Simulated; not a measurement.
# K4I3Br, PBE: a self-consistent calculation at fixed positions

Program: an electronic-structure code (development build), plane waves with its own PAW datasets. The cell is a known structure type with other elements put in, then strained and with its atoms displaced. It was generated, and needn't be a real material.

## Input

Lengths are in Å, energies in eV and positions fractional. Keys for the starting density, mixing and convergence are left out.

```yaml
crystal:
  lattice:
    - [6.9718, 0.017706, 0.042841]
    - [0.017706, 6.991737, -0.042833]
    - [0.042841, -0.042833, 7.274196]
  atoms:
    - { symbol: K, position: [0.984366, 0.00124, 0.008797] }
    - { symbol: K, position: [0.50001, 0.503008, 0.999852] }
    - { symbol: K, position: [0.497518, 0.006194, 0.486932] }
    - { symbol: K, position: [0.007486, 0.496556, 0.503099] }
    - { symbol: I, position: [0.997369, 0.49956, 0.997236] }
    - { symbol: I, position: [0.012583, 0.00292, 0.49257] }
    - { symbol: I, position: [0.488279, 0.002257, 0.005743] }
    - { symbol: Br, position: [0.490501, 0.488679, 0.498005] }
kpoints:
  mp_grid: { grid: [3, 3, 3], shift: [0.5, 0.5, 0.5] }
magnetization:
  spin_polarized: false
scf:
  occupations: { method: fermi_dirac }
  lower_state_search: "off"
hamiltonian:
  pseudopotentials: { kind: paw }
  xc: pbe
basis:
  ecutwfc: 420
```

## Result

- Free energy: -31485.4454 eV per cell, -3935.6807 eV per atom (its zero depends on the PAW datasets)
- Energy extrapolated to zero smearing: -31485.4454 eV per cell
- Valence electrons: 94
- k-points at the start of the run: 14
- Spin: not polarised

Electrons near each atom are the smooth valence density's integral over a sphere (radii in Å: K 1.40, I 1.40, Br 1.40). The spheres may overlap, only waves up to 11 Å⁻¹ are summed, and the values aren't ionic charges.

| Atom | Electrons |
|---|---|
| K 1 | 7.82 |
| K 2 | 7.81 |
| K 3 | 7.81 |
| K 4 | 7.81 |
| I 5 | 15.14 |
| I 6 | 15.15 |
| I 7 | 15.15 |
| Br 8 | 6.07 |

Long-wave Fourier components of the smooth valence density, as its integral over the cell times exp(-iG·r), in electrons:

| h k l | d, Å | Re | Im |
|---|---|---|---|
| 0 0 1 | 7.273 | 9.31 | -2.01 |
| 0 1 0 | 6.991 | 9.25 | -1.37 |
| 1 0 0 | 6.971 | 9.20 | -2.20 |
| 0 1 -1 | 5.071 | -8.63 | 3.35 |
| 1 0 1 | 5.064 | -8.71 | 2.23 |
| 0 1 1 | 5.010 | -8.70 | -1.53 |
| 1 0 -1 | 5.003 | -8.57 | 1.27 |
| 1 1 0 | 4.949 | -8.75 | -0.93 |
| 1 -1 0 | 4.924 | -8.61 | -1.36 |
| 1 -1 1 | 4.110 | -17.5 | -0.13 |
| 1 1 1 | 4.092 | -17.3 | -0.57 |
| 1 1 -1 | 4.092 | -17.3 | 0.14 |
| 1 -1 -1 | 4.045 | -17.1 | 0.58 |
| 0 0 2 | 3.637 | 62.5 | 0.85 |

This state isn't known to be the ground state.
